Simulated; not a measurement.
# HoZn, BLYP +U: a self-consistent calculation at fixed positions

Program: an electronic-structure code (development build), plane waves with its own PAW datasets. The cell matches entry 1522549 of the Crystallography Open Database, at 1.018 times its volume per atom.

## Input

Lengths are in Å, energies in eV and positions fractional. Keys for the starting density, mixing and convergence are left out.

```yaml
crystal:
  lattice:
    - [3.569076, 0.0, 0.0]
    - [0.0, 3.569076, 0.0]
    - [0.0, 0.0, 3.569076]
  atoms:
    - { symbol: Ho, position: [0.0, 0.0, 0.0] }
    - { symbol: Zn, position: [0.5, 0.5, 0.5] }
kpoints:
  mp_grid: { grid: [5, 5, 5], shift: [0.5, 0.5, 0.5] }
magnetization:
  spin_polarized: false
scf:
  occupations: { method: fermi_dirac }
hamiltonian:
  pseudopotentials: { kind: paw }
  xc: blyp
  hubbard:
    projectors: all-electron-ortho-atomic
    sites: [{ species: Zn, l: d, u_eff: 4.99 }]
basis:
  ecutwfc: 420
```

## Result

- Free energy: -14668.5766 eV per cell, -7334.2883 eV per atom (its zero depends on the PAW datasets)
- Energy extrapolated to zero smearing: -14668.2733 eV per cell
- Valence electrons: 33
- k-points at the start of the run: 10
- Spin: not polarised

Electrons near each atom are the smooth valence density's integral over a sphere (radii in Å: Ho 1.40, Zn 1.40). The spheres may overlap, only waves up to 11 Å⁻¹ are summed, and the values aren't ionic charges.

| Atom | Electrons |
|---|---|
| Ho 1 | 19.05 |
| Zn 2 | 11.30 |

Eigenvalues of the Hubbard occupation matrices (for one spin):

- Zn 2 3d: 0.99 0.99 0.99 1.00 1.00

Long-wave Fourier components of the smooth valence density, as its integral over the cell times exp(-iG·r), in electrons:

| h k l | d, Å | Re | Im |
|---|---|---|---|
| 0 0 1 | 3.569 | 5.81 | 0.00 |
| 0 1 0 | 3.569 | 5.81 | 0.00 |
| 1 0 0 | 3.569 | 5.81 | 0.00 |
| 0 1 1 | 2.524 | 19.5 | 0.00 |
| 0 1 -1 | 2.524 | 19.5 | 0.00 |
| 1 0 1 | 2.524 | 19.5 | 0.00 |
| 1 0 -1 | 2.524 | 19.5 | 0.00 |
| 1 1 0 | 2.524 | 19.5 | 0.00 |
| 1 -1 0 | 2.524 | 19.5 | 0.00 |
| 1 1 1 | 2.061 | 3.37 | 0.00 |
| 1 1 -1 | 2.061 | 3.37 | 0.00 |
| 1 -1 1 | 2.061 | 3.37 | 0.00 |
| 1 -1 -1 | 2.061 | 3.37 | 0.00 |
| 0 0 2 | 1.784 | 13.8 | 0.00 |

This state isn't known to be the ground state.
